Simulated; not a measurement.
# La3Ge7Ir2, r2SCAN: a self-consistent calculation at fixed positions

Program: an electronic-structure code (development build), plane waves with its own PAW datasets. The cell is a known structure type with other elements put in, at an estimated volume. It was generated, and needn't be a real material.

## Input

Lengths are in Å, energies in eV and positions fractional. Keys for the starting density, mixing and convergence are left out.

```yaml
crystal:
  lattice:
    - [4.32975, 0.0, 0.0]
    - [2.164875, -13.017549, 0.0]
    - [0.0, 0.0, -4.339183]
  atoms:
    - { symbol: La, position: [0.1845, 0.631, 0.0] }
    - { symbol: La, position: [0.8155, 0.369, 0.0] }
    - { symbol: Ge, position: [0.0907, 0.8186, 0.5] }
    - { symbol: Ge, position: [0.9093, 0.1814, 0.5] }
    - { symbol: La, position: [0.5, 0.0, 0.5] }
    - { symbol: Ge, position: [0.0, 0.0, 0.0] }
    - { symbol: Ge, position: [0.2822, 0.4356, 0.5] }
    - { symbol: Ge, position: [0.7178, 0.5644, 0.5] }
    - { symbol: Ge, position: [0.4095, 0.181, 0.0] }
    - { symbol: Ge, position: [0.5905, 0.819, 0.0] }
    - { symbol: Ir, position: [0.3717, 0.2566, 0.5] }
    - { symbol: Ir, position: [0.6283, 0.7434, 0.5] }
kpoints:
  mp_grid: { grid: [4, 2, 4], shift: [0.5, 0.0, 0.5] }
magnetization:
  spin_polarized: false
scf:
  occupations: { method: fermi_dirac }
  lower_state_search: "off"
hamiltonian:
  pseudopotentials: { kind: paw }
  xc: r2scan
basis:
  ecutwfc: 500
```

## Result

- Free energy: -72820.0505 eV per cell, -6068.3375 eV per atom (its zero depends on the PAW datasets)
- Energy extrapolated to zero smearing: -72819.9380 eV per cell
- Valence electrons: 165
- k-points at the start of the run: 8
- Spin: not polarised

Electrons near each atom are the smooth valence density's integral over a sphere (radii in Å: La 1.40, Ge 1.40, Ir 1.40). The spheres may overlap, only waves up to 11 Å⁻¹ are summed, and the values aren't ionic charges.

| Atom | Electrons |
|---|---|
| La 1 | 8.23 |
| La 2 | 8.23 |
| Ge 3 | 13.24 |
| Ge 4 | 13.24 |
| La 5 | 8.38 |
| Ge 6 | 12.89 |
| Ge 7 | 13.21 |
| Ge 8 | 13.21 |
| Ge 9 | 13.22 |
| Ge 10 | 13.22 |
| Ir 11 | 16.47 |
| Ir 12 | 16.47 |

Long-wave Fourier components of the smooth valence density, as its integral over the cell times exp(-iG·r), in electrons:

| h k l | d, Å | Re | Im |
|---|---|---|---|
| 0 1 0 | 13.018 | 6.36 | 0.00 |
| 0 2 0 | 6.509 | -25.4 | 0.00 |
| 0 0 1 | 4.339 | -31.2 | 0.00 |
| 0 3 0 | 4.339 | -20.7 | 0.00 |
| 1 0 0 | 4.271 | -12.5 | 0.00 |
| 1 1 0 | 4.271 | -12.5 | 0.00 |
| 0 1 1 | 4.117 | 18.6 | 0.00 |
| 0 1 -1 | 4.117 | 18.6 | 0.00 |
| 1 2 0 | 3.874 | 25.4 | 0.00 |
| 1 -1 0 | 3.874 | 25.4 | 0.00 |
| 0 2 1 | 3.610 | 13.3 | 0.00 |
| 0 2 -1 | 3.610 | 13.3 | 0.00 |
| 1 3 0 | 3.329 | 10.2 | 0.00 |
| 1 -2 0 | 3.329 | 10.2 | 0.00 |

This state isn't known to be the ground state.
